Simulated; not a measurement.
# Hf10Ge6, a composed functional: a self-consistent calculation at fixed positions

Program: an electronic-structure code (development build), plane waves with its own PAW datasets. The cell is a known structure type with other elements put in, at an estimated volume. It was generated, and needn't be a real material.

## Input

Lengths are in Å, energies in eV and positions fractional. Keys for the starting density, mixing and convergence are left out.

```yaml
crystal:
  lattice:
    - [8.21853, 0.0, 0.0]
    - [-4.109265, 7.117456, 0.0]
    - [0.0, 0.0, 5.548011]
  atoms:
    - { symbol: Hf, position: [0.24, 0.0, 0.25] }
    - { symbol: Hf, position: [0.24, 0.24, 0.75] }
    - { symbol: Hf, position: [0.0, 0.24, 0.25] }
    - { symbol: Hf, position: [0.76, 0.0, 0.75] }
    - { symbol: Hf, position: [0.76, 0.76, 0.25] }
    - { symbol: Hf, position: [0.0, 0.76, 0.75] }
    - { symbol: Hf, position: [0.3333, 0.6667, 0.0] }
    - { symbol: Hf, position: [0.6666, 0.3333, 0.5] }
    - { symbol: Hf, position: [0.6667, 0.3333, 0.0] }
    - { symbol: Hf, position: [0.3334, 0.6667, 0.5] }
    - { symbol: Ge, position: [0.62, 0.0, 0.25] }
    - { symbol: Ge, position: [0.62, 0.62, 0.75] }
    - { symbol: Ge, position: [0.0, 0.62, 0.25] }
    - { symbol: Ge, position: [0.38, 0.0, 0.75] }
    - { symbol: Ge, position: [0.38, 0.38, 0.25] }
    - { symbol: Ge, position: [0.0, 0.38, 0.75] }
kpoints:
  mp_grid: { grid: [3, 3, 3], shift: [0.0, 0.0, 0.5] }
magnetization:
  spin_polarized: false
scf:
  occupations: { method: gaussian, width: 0.059 }
  lower_state_search: "off"
hamiltonian:
  pseudopotentials: { kind: paw }
  xc: { exchange: { slater: 0.53, b88: 0.47 }, correlation: lyp }
basis:
  ecutwfc: 420
```

## Result

- Free energy: -180964.7988 eV per cell, -11310.2999 eV per atom (its zero depends on the PAW datasets)
- Energy extrapolated to zero smearing: -180964.7934 eV per cell
- Valence electrons: 344
- k-points at the start of the run: 10
- Spin: not polarised

Electrons near each atom are the smooth valence density's integral over a sphere (radii in Å: Hf 1.40, Ge 1.40). The spheres may overlap, only waves up to 11 Å⁻¹ are summed, and the values aren't ionic charges.

| Atom | Electrons |
|---|---|
| Hf 1 | 23.88 |
| Hf 2 | 23.88 |
| Hf 3 | 23.88 |
| Hf 4 | 23.88 |
| Hf 5 | 23.88 |
| Hf 6 | 23.88 |
| Hf 7 | 24.07 |
| Hf 8 | 24.07 |
| Hf 9 | 24.07 |
| Hf 10 | 24.07 |
| Ge 11 | 13.18 |
| Ge 12 | 13.18 |
| Ge 13 | 13.18 |
| Ge 14 | 13.18 |
| Ge 15 | 13.18 |
| Ge 16 | 13.18 |

Long-wave Fourier components of the smooth valence density, as its integral over the cell times exp(-iG·r), in electrons:

| h k l | d, Å | Re | Im |
|---|---|---|---|
| 0 1 0 | 7.117 | -5.90 | 0.00 |
| 1 0 0 | 7.117 | -5.92 | 0.00 |
| 1 -1 0 | 7.117 | -5.92 | 0.00 |
| 1 0 1 | 4.376 | 0.02 | 0.00 |
| 1 0 -1 | 4.376 | 0.02 | 0.00 |
| 1 -1 1 | 4.376 | -0.02 | 0.00 |
| 1 -1 -1 | 4.376 | -0.02 | 0.00 |
| 1 1 0 | 4.109 | 15.4 | 0.00 |
| 1 -2 0 | 4.109 | 15.4 | 0.00 |
| 2 -1 0 | 4.109 | 15.4 | 0.00 |
| 0 2 0 | 3.559 | -52.6 | 0.00 |
| 2 0 0 | 3.559 | -52.6 | 0.00 |
| 2 -2 0 | 3.559 | -52.6 | 0.00 |
| 1 1 1 | 3.302 | -20.3 | 0.00 |

This state isn't known to be the ground state.
